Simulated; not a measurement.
# Pr6Mn12, PBE: a self-consistent calculation at fixed positions

Program: an electronic-structure code (development build), plane waves with its own PAW datasets. The cell is a slab in vacuum. It was generated, and needn't be a real material.

## Input

Lengths are in Å, energies in eV and positions fractional. Keys for the starting density, mixing and convergence are left out.

```yaml
crystal:
  lattice:
    - [5.537914, 0.0, 0.0]
    - [-2.781079, 4.749259, 0.0]
    - [0.0, 0.0, 22.600982]
  atoms:
    - { symbol: Pr, position: [0.796195, 0.190692, 0.114297] }
    - { symbol: Pr, position: [0.470447, 0.497678, 0.310234] }
    - { symbol: Pr, position: [0.115579, 0.815359, 0.508032] }
    - { symbol: Pr, position: [0.465215, 0.515033, 0.160479] }
    - { symbol: Pr, position: [0.108601, 0.802421, 0.358223] }
    - { symbol: Pr, position: [0.773372, 0.166622, 0.558855] }
    - { symbol: Mn, position: [0.828276, 0.692526, 0.036354] }
    - { symbol: Mn, position: [0.47157, 0.011162, 0.238896] }
    - { symbol: Mn, position: [0.121079, 0.332175, 0.437154] }
    - { symbol: Mn, position: [0.124615, 0.846414, 0.136442] }
    - { symbol: Mn, position: [0.774034, 0.162383, 0.333422] }
    - { symbol: Mn, position: [0.429039, 0.489174, 0.536571] }
    - { symbol: Mn, position: [0.308724, 0.193377, 0.034166] }
    - { symbol: Mn, position: [0.984034, 0.507393, 0.235657] }
    - { symbol: Mn, position: [0.647172, 0.835454, 0.433936] }
    - { symbol: Mn, position: [0.315592, 0.675168, 0.034763] }
    - { symbol: Mn, position: [0.973059, 0.02403, 0.238699] }
    - { symbol: Mn, position: [0.605251, 0.326098, 0.437764] }
kpoints:
  mp_grid: { grid: [4, 4, 1], shift: [0.0, 0.0, 0.0] }
magnetization:
  spin_polarized: false
scf:
  occupations: { method: fermi_dirac }
  lower_state_search: "off"
hamiltonian:
  pseudopotentials: { kind: paw }
  xc: pbe
basis:
  ecutwfc: 420
```

## Result

- Free energy: -88375.4250 eV per cell, -4909.7458 eV per atom (its zero depends on the PAW datasets)
- Energy extrapolated to zero smearing: -88373.8839 eV per cell
- Valence electrons: 258
- k-points at the start of the run: 10
- Spin: not polarised

Electrons near each atom are the smooth valence density's integral over a sphere (radii in Å: Pr 1.40, Mn 1.40). The spheres may overlap, only waves up to 11 Å⁻¹ are summed, and the values aren't ionic charges.

| Atom | Electrons |
|---|---|
| Pr 1 | 10.44 |
| Pr 2 | 10.48 |
| Pr 3 | 10.49 |
| Pr 4 | 10.46 |
| Pr 5 | 10.48 |
| Pr 6 | 10.45 |
| Mn 7 | 14.12 |
| Mn 8 | 14.33 |
| Mn 9 | 14.29 |
| Mn 10 | 14.25 |
| Mn 11 | 14.33 |
| Mn 12 | 14.17 |
| Mn 13 | 14.10 |
| Mn 14 | 14.34 |
| Mn 15 | 14.28 |
| Mn 16 | 14.09 |
| Mn 17 | 14.31 |
| Mn 18 | 14.29 |

Long-wave Fourier components of the smooth valence density, as the integral over the cell of the density times exp(-iG·r), in electrons:

| h k l | d, Å | Re | Im |
|---|---|---|---|
| 0 0 1 | 22.601 | -27.3 | -128 |
| 0 0 2 | 11.300 | 36.5 | -14.3 |
| 0 0 3 | 7.534 | -13.6 | -22.2 |
| 0 0 4 | 5.650 | 37.5 | -17.9 |
| 1 -1 0 | 4.790 | -0.14 | 1.27 |
| 1 0 0 | 4.779 | -0.06 | -1.66 |
| 0 1 0 | 4.749 | -1.45 | -2.27 |
| 1 -1 1 | 4.685 | 0.03 | -11.7 |
| 1 -1 -1 | 4.685 | 4.49 | -32.4 |
| 1 0 1 | 4.676 | 12.9 | -30.4 |
| 1 0 -1 | 4.676 | 6.89 | -9.41 |
| 0 1 1 | 4.648 | 4.56 | 12.3 |
| 0 1 -1 | 4.648 | 6.72 | 32.9 |
| 0 0 5 | 4.520 | 12.9 | -35.6 |

This state isn't known to be the ground state. Spin polarisation was switched off, and a magnetic state may lie much lower.
